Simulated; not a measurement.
# RbBr, r2SCAN: a self-consistent calculation at fixed positions

Program: an electronic-structure code (development build), plane waves with its own PAW datasets. The cell is a known structure type with other elements put in, at an estimated volume. It was generated, and needn't be a real material.

## Input

Lengths are in Å, energies in eV and positions fractional. Keys for the starting density, mixing and convergence are left out.

```yaml
crystal:
  lattice:
    - [0.0, 3.314541, 3.314541]
    - [3.314541, 0.0, 3.314541]
    - [3.314541, 3.314541, 0.0]
  atoms:
    - { symbol: Rb, position: [0.0, 0.0, 0.0] }
    - { symbol: Br, position: [0.5, 0.5, 0.5] }
kpoints:
  mp_grid: { grid: [5, 5, 5], shift: [0.0, 0.0, 0.0] }
magnetization:
  spin_polarized: false
scf:
  occupations: { method: fermi_dirac, width: 0.1216 }
  lower_state_search: "off"
hamiltonian:
  pseudopotentials: { kind: paw }
  xc: r2scan
basis:
  ecutwfc: 500
```

## Result

- Free energy: -6074.7612 eV per cell, -3037.3806 eV per atom (its zero depends on the PAW datasets)
- Energy extrapolated to zero smearing: -6074.7612 eV per cell
- Valence electrons: 16
- k-points at the start of the run: 10
- Spin: not polarised

Electrons near each atom are the smooth valence density's integral over a sphere (radii in Å: Rb 1.40, Br 1.40). The spheres may overlap, only waves up to 11 Å⁻¹ are summed, and the values aren't ionic charges.

| Atom | Electrons |
|---|---|
| Rb 1 | 7.49 |
| Br 2 | 6.15 |

Long-wave Fourier components of the smooth valence density, as its integral over the cell times exp(-iG·r), in electrons:

| h k l | d, Å | Re | Im |
|---|---|---|---|
| 0 0 1 | 3.827 | 1.20 | 0.00 |
| 0 1 0 | 3.827 | 1.20 | 0.00 |
| 1 0 0 | 3.827 | 1.20 | 0.00 |
| 1 1 1 | 3.827 | 1.20 | 0.00 |
| 0 1 1 | 3.314 | 8.19 | 0.00 |
| 1 0 1 | 3.314 | 8.19 | 0.00 |
| 1 1 0 | 3.314 | 8.19 | 0.00 |
| 0 1 -1 | 2.344 | 4.28 | 0.00 |
| 1 0 -1 | 2.344 | 4.28 | 0.00 |
| 1 1 2 | 2.344 | 4.28 | 0.00 |
| 1 2 1 | 2.344 | 4.28 | 0.00 |
| 1 -1 0 | 2.344 | 4.28 | 0.00 |
| 2 1 1 | 2.344 | 4.28 | 0.00 |
| 0 1 2 | 1.999 | 1.13 | 0.00 |

This state isn't known to be the ground state.
